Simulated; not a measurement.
# O7As2Mg2, r2SCAN: a self-consistent calculation at fixed positions

Program: an electronic-structure code (development build), plane waves with its own PAW datasets. The cell is strained, with displaced atoms. It was generated, and needn't be a real material.

## Input

Lengths are in Å, energies in eV and positions fractional. Keys for the starting density, mixing and convergence are left out.

```yaml
crystal:
  lattice:
    - [3.262794, 4.22597, 0.005744]
    - [3.255751, -4.220519, -0.014606]
    - [1.136976, -0.010111, -4.594011]
  atoms:
    - { symbol: O, position: [0.394739, 0.069525, 0.288693] }
    - { symbol: O, position: [0.923712, 0.596363, 0.717572] }
    - { symbol: O, position: [0.608964, 0.929704, 0.71071] }
    - { symbol: O, position: [0.074802, 0.402022, 0.285935] }
    - { symbol: As, position: [0.226501, 0.231754, 0.109277] }
    - { symbol: As, position: [0.775953, 0.769226, 0.893017] }
    - { symbol: O, position: [0.402234, 0.410407, 0.777964] }
    - { symbol: O, position: [0.587987, 0.599395, 0.245852] }
    - { symbol: O, position: [0.986016, 0.988973, 0.002035] }
    - { symbol: Mg, position: [0.287562, 0.692302, 0.506493] }
    - { symbol: Mg, position: [0.691724, 0.306611, 0.520926] }
kpoints:
  mp_grid: { grid: [4, 4, 4], shift: [0.5, 0.0, 0.5] }
magnetization:
  spin_polarized: false
scf:
  occupations: { method: fermi_dirac, width: 0.0665 }
  lower_state_search: "off"
hamiltonian:
  pseudopotentials: { kind: paw }
  xc: r2scan
basis:
  ecutwfc: 500
```

## Result

- Free energy: -17565.4864 eV per cell, -1596.8624 eV per atom (its zero depends on the PAW datasets)
- Energy extrapolated to zero smearing: -17565.4864 eV per cell
- Valence electrons: 92
- k-points at the start of the run: 32
- Spin: not polarised

Electrons near each atom are the smooth valence density's integral over a sphere (radii in Å: O 0.95, As 1.40, Mg 1.40). The spheres may overlap, only waves up to 11 Å⁻¹ are summed, and the values aren't ionic charges.

| Atom | Electrons |
|---|---|
| O 1 | 5.89 |
| O 2 | 5.97 |
| O 3 | 5.92 |
| O 4 | 5.93 |
| As 5 | 16.97 |
| As 6 | 17.37 |
| O 7 | 5.86 |
| O 8 | 5.79 |
| O 9 | 6.04 |
| Mg 10 | 9.57 |
| Mg 11 | 9.49 |

Long-wave Fourier components of the smooth valence density, as the integral over the cell of the density times exp(-iG·r), in electrons:

| h k l | d, Å | Re | Im |
|---|---|---|---|
| 1 0 0 | 5.070 | -3.84 | 0.03 |
| 0 1 0 | 5.056 | -5.81 | 0.64 |
| 0 0 1 | 4.592 | 3.78 | 1.11 |
| 1 -1 0 | 4.223 | 16.7 | -0.03 |
| 0 1 1 | 3.789 | -6.17 | -0.57 |
| 1 0 1 | 3.781 | -8.05 | 0.36 |
| 1 1 0 | 3.163 | -15.3 | 1.94 |
| 1 0 -1 | 3.120 | 28.1 | 0.48 |
| 1 -1 -1 | 3.116 | 33.2 | 1.71 |
| 0 1 -1 | 3.110 | 25.9 | 0.67 |
| 1 -1 1 | 3.101 | 35.0 | -0.50 |
| 1 1 1 | 2.960 | -34.4 | 1.81 |
| 2 -1 0 | 2.575 | 9.57 | 1.17 |
| 1 -2 0 | 2.570 | 8.91 | -0.11 |

This state isn't known to be the ground state.
